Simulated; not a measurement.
# Au2, PBE: a self-consistent calculation at fixed positions

Program: an electronic-structure code (development build), plane waves with its own PAW datasets. The system is an isolated atom, molecule or cluster in a periodic box.

## Input

Lengths are in Å, energies in eV and positions fractional. Keys for the starting density, mixing and convergence are left out.

```yaml
crystal:
  lattice:
    - [6.886972, 0.0, 0.0]
    - [0.0, 9.23787, 0.0]
    - [0.0, 0.0, 8.920496]
  atoms:
    - { symbol: Au, position: [0.82006, 0.480107, 0.791864] }
    - { symbol: Au, position: [0.798331, 0.147734, 0.608241] }
kpoints:
  mp_grid: { grid: [1, 1, 1], shift: [0.0, 0.0, 0.0] }
magnetization:
  spin_polarized: false
scf:
  occupations: { method: fermi_dirac }
  lower_state_search: "off"
hamiltonian:
  pseudopotentials: { kind: paw }
  xc: pbe
basis:
  ecutwfc: 420
```

## Result

- Free energy: -26293.5617 eV per cell, -13146.7808 eV per atom (its zero depends on the PAW datasets)
- Energy extrapolated to zero smearing: -26293.5556 eV per cell
- Valence electrons: 38
- k-points at the start of the run: 1
- Spin: not polarised

Electrons near each atom are the smooth valence density's integral over a sphere (radii in Å: Au 1.40). The spheres may overlap, only waves up to 11 Å⁻¹ are summed, and the values aren't ionic charges.

| Atom | Electrons |
|---|---|
| Au 1 | 17.52 |
| Au 2 | 17.52 |

Long-wave Fourier components of the smooth valence density, as its integral over the cell times exp(-iG·r), in electrons:

| h k l | d, Å | Re | Im |
|---|---|---|---|
| 0 1 0 | 9.238 | -7.10 | -16.7 |
| 0 0 1 | 8.921 | -9.26 | 28.5 |
| 1 0 0 | 6.887 | 12.4 | 31.9 |
| 0 1 1 | 6.417 | -1.51 | 0.13 |
| 0 1 -1 | 6.417 | -22.8 | 19.8 |
| 1 1 0 | 5.521 | 10.4 | -10.1 |
| 1 -1 0 | 5.521 | -18.3 | -0.54 |
| 1 0 1 | 5.451 | -25.9 | 1.51 |
| 1 0 -1 | 5.451 | 21.9 | -17.9 |
| 1 1 1 | 4.695 | -1.56 | -3.15 |
| 1 1 -1 | 4.695 | -23.4 | -12.3 |
| 1 -1 1 | 4.695 | 9.55 | -26.7 |
| 1 -1 -1 | 4.695 | 0.19 | 0.65 |
| 0 2 0 | 4.619 | 10.4 | -10.8 |

This state isn't known to be the ground state.
